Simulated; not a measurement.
# CsSbF6, PBE: a self-consistent calculation at fixed positions

Program: an electronic-structure code (development build), plane waves with its own PAW datasets. The cell is strained, with displaced atoms. It was generated, and needn't be a real material.

## Input

Lengths are in Å, energies in eV and positions fractional. Keys for the starting density, mixing and convergence are left out.

```yaml
crystal:
  lattice:
    - [3.935837, 2.147336, 2.630729]
    - [-4.116446, 2.377488, 2.69923]
    - [0.109014, -4.584845, 2.714713]
  atoms:
    - { symbol: Cs, position: [0.545424, 0.491053, 0.472812] }
    - { symbol: Sb, position: [0.97762, 0.031132, 0.027253] }
    - { symbol: F, position: [0.152061, 0.259873, 0.951673] }
    - { symbol: F, position: [0.924088, 0.211869, 0.266614] }
    - { symbol: F, position: [0.265154, 0.933766, 0.181205] }
    - { symbol: F, position: [0.826252, 0.685282, 0.097285] }
    - { symbol: F, position: [0.045101, 0.782076, 0.741243] }
    - { symbol: F, position: [0.725123, 0.077866, 0.806111] }
kpoints:
  mp_grid: { grid: [4, 4, 4], shift: [0.0, 0.0, 0.5] }
magnetization:
  spin_polarized: false
scf:
  occupations: { method: fermi_dirac }
  lower_state_search: "off"
hamiltonian:
  pseudopotentials: { kind: paw }
  xc: pbe
basis:
  ecutwfc: 420
```

## Result

- Free energy: -17002.3539 eV per cell, -2125.2942 eV per atom (its zero depends on the PAW datasets)
- Energy extrapolated to zero smearing: -17002.3539 eV per cell
- Valence electrons: 66
- k-points at the start of the run: 32
- Spin: not polarised

Electrons near each atom are the smooth valence density's integral over a sphere (radii in Å: Cs 1.40, Sb 1.40, F 0.96). The spheres may overlap, only waves up to 11 Å⁻¹ are summed, and the values aren't ionic charges.

| Atom | Electrons |
|---|---|
| Cs 1 | 6.70 |
| Sb 2 | 17.12 |
| F 3 | 7.09 |
| F 4 | 7.06 |
| F 5 | 6.81 |
| F 6 | 6.70 |
| F 7 | 6.73 |
| F 8 | 6.84 |

Long-wave Fourier components of the smooth valence density, as its integral over the cell times exp(-iG·r), in electrons:

| h k l | d, Å | Re | Im |
|---|---|---|---|
| 0 1 0 | 5.350 | 17.2 | -3.31 |
| 0 0 1 | 5.250 | 21.3 | -4.51 |
| 1 0 0 | 5.119 | 23.1 | 4.81 |
| 0 1 -1 | 4.068 | 18.8 | -2.74 |
| 1 -1 0 | 4.021 | 14.3 | 0.15 |
| 1 0 -1 | 3.871 | 20.1 | 0.58 |
| 0 1 1 | 3.492 | 12.5 | -2.39 |
| 1 0 1 | 3.489 | 15.5 | -2.07 |
| 1 1 0 | 3.443 | 12.8 | -3.27 |
| 1 -1 1 | 3.244 | 9.39 | 0.55 |
| 1 -1 -1 | 3.143 | 11.1 | 5.63 |
| 1 1 -1 | 3.129 | 15.5 | -1.33 |
| 1 1 1 | 2.681 | -18.6 | -3.42 |
| 0 2 0 | 2.675 | -2.03 | -6.73 |

This state isn't known to be the ground state.
